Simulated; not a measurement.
# Dy2TeC2, PBE: a self-consistent calculation at fixed positions

Program: an electronic-structure code (development build), plane waves with its own PAW datasets. The cell is a known structure type with other elements put in, then strained and with its atoms displaced. It was generated, and needn't be a real material.

## Input

Lengths are in Å, energies in eV and positions fractional. Keys for the starting density, mixing and convergence are left out.

```yaml
crystal:
  lattice:
    - [3.432959, 6.03857, -0.059189]
    - [-3.432683, 6.03841, -0.038574]
    - [-0.014724, -0.040316, 4.945347]
  atoms:
    - { symbol: Dy, position: [0.31843, 0.327732, 0.280982], spin: 5.0 }
    - { symbol: Dy, position: [0.654783, 0.673759, 0.690875], spin: -5.0 }
    - { symbol: Te, position: [0.991099, 0.992469, 0.982548], spin: 0.0 }
    - { symbol: C, position: [0.015139, 0.993949, 0.374728], spin: 0.0 }
    - { symbol: C, position: [0.007053, 0.003392, 0.622169], spin: 0.0 }
kpoints:
  mp_grid: { grid: [3, 3, 4], shift: [0.0, 0.0, 0.0] }
magnetization:
  spin_polarized: true
scf:
  occupations: { method: tetrahedron }
hamiltonian:
  pseudopotentials: { kind: paw }
  xc: pbe
basis:
  ecutwfc: 420
```

## Result

- Free energy: -28683.8878 eV per cell, -5736.7776 eV per atom (its zero depends on the PAW datasets)
- Valence electrons: 64
- k-points at the start of the run: 19
- Spin: collinear
- Total spin moment of the cell: about -0.1 μB

Electrons near each atom are the smooth valence density's integral over a sphere (radii in Å: Dy 1.40, Te 1.40, C 1.06). The spheres may overlap, only waves up to 11 Å⁻¹ are summed, and the values aren't ionic charges. The spin moments are the program's own, from other spheres that don't overlap.

| Atom | Electrons | Spin moment, μB |
|---|---|---|
| Dy 1 | 17.63 | 4.29 |
| Dy 2 | 17.63 | -4.30 |
| Te 3 | 14.75 | 0.00 |
| C 4 | 4.44 | 0.00 |
| C 5 | 4.63 | 0.00 |

Long-wave Fourier components of the smooth valence density, as its integral over the cell times exp(-iG·r), in electrons:

| h k l | d, Å | Re | Im |
|---|---|---|---|
| 1 1 0 | 6.038 | 2.15 | -0.48 |
| 0 1 0 | 5.968 | 4.82 | 0.79 |
| 1 0 0 | 5.968 | 3.93 | -1.12 |
| 0 0 1 | 4.945 | -0.91 | 0.56 |
| 1 1 -1 | 3.856 | -11.9 | 0.44 |
| 1 0 -1 | 3.833 | 35.4 | -0.37 |
| 0 1 -1 | 3.813 | 35.1 | -3.31 |
| 0 1 1 | 3.803 | -13.7 | -0.05 |
| 1 1 1 | 3.796 | 34.1 | 7.24 |
| 1 0 1 | 3.783 | -13.0 | -1.33 |
| 1 2 0 | 3.473 | 43.2 | 3.39 |
| 2 1 0 | 3.472 | 42.9 | 5.53 |
| 1 -1 0 | 3.433 | 43.0 | 2.13 |
| 2 2 0 | 3.019 | 3.45 | -0.26 |

This state isn't known to be the ground state. An open f shell has many self-consistent states, and a run often ends in a higher one.
